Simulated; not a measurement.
# PdO, PBE with spin-orbit coupling: a self-consistent calculation at fixed positions

Program: an electronic-structure code (development build), plane waves with its own PAW datasets. The cell is a known structure type with other elements put in, then strained and with its atoms displaced. It was generated, and needn't be a real material.

## Input

Lengths are in Å, energies in eV and positions fractional. Keys for the starting density, mixing and convergence are left out.

```yaml
crystal:
  lattice:
    - [0.009557, 2.080622, 2.003944]
    - [2.024566, -0.008739, 2.02224]
    - [2.003579, 2.07793, 0.012248]
  atoms:
    - { symbol: Pd, position: [0.984476, 0.921065, 0.04793], spin: 1, spin_axis: [0.6941, 0.71986, 0.00424] }
    - { symbol: O, position: [0.57069, 0.486563, 0.435345] }
kpoints:
  mp_grid: { grid: [8, 7, 8], shift: [0.5, 0.5, 0.5] }
magnetization:
  noncollinear: true
  spin_orbit: true
scf:
  occupations: { method: fermi_dirac }
hamiltonian:
  pseudopotentials: { kind: paw_fr }
  xc: pbe
basis:
  ecutwfc: 420
```

## Result

- Free energy: -7536.6348 eV per cell, -3768.3174 eV per atom (its zero depends on the PAW datasets)
- Energy extrapolated to zero smearing: -7536.6130 eV per cell
- Valence electrons: 24
- k-points at the start of the run: 448
- Spin: spinor wavefunctions, with every site's spin moment under 0.01 μB

Electrons near each atom are the smooth valence density's integral over a sphere (radii in Å: Pd 1.40, O 0.95). The spheres may overlap, only waves up to 11 Å⁻¹ are summed, and the values aren't ionic charges.

| Atom | Electrons |
|---|---|
| Pd 1 | 18.67 |
| O 2 | 6.03 |

Long-wave Fourier components of the smooth valence density, as the integral over the cell of the density times exp(-iG·r), in electrons:

| h k l | d, Å | Re | Im |
|---|---|---|---|
| 0 1 0 | 2.366 | 4.54 | 4.13 |
| 1 1 1 | 2.352 | 5.23 | 2.51 |
| 1 0 0 | 2.337 | 5.86 | 2.45 |
| 0 0 1 | 2.333 | 5.41 | -4.13 |
| 1 0 1 | 2.084 | 10.9 | -1.71 |
| 0 1 1 | 2.009 | 10.0 | 2.88 |
| 1 1 0 | 2.007 | 9.15 | 3.21 |
| 1 -1 0 | 1.450 | 5.02 | -2.35 |
| 0 1 -1 | 1.448 | 4.33 | 2.25 |
| 2 1 1 | 1.443 | 5.15 | 0.82 |
| 1 1 2 | 1.442 | 5.29 | 0.70 |
| 1 2 1 | 1.431 | 4.36 | 2.93 |
| 1 0 -1 | 1.409 | 4.39 | 0.21 |
| 1 -1 1 | 1.253 | 0.68 | -1.40 |

This state isn't known to be the ground state.
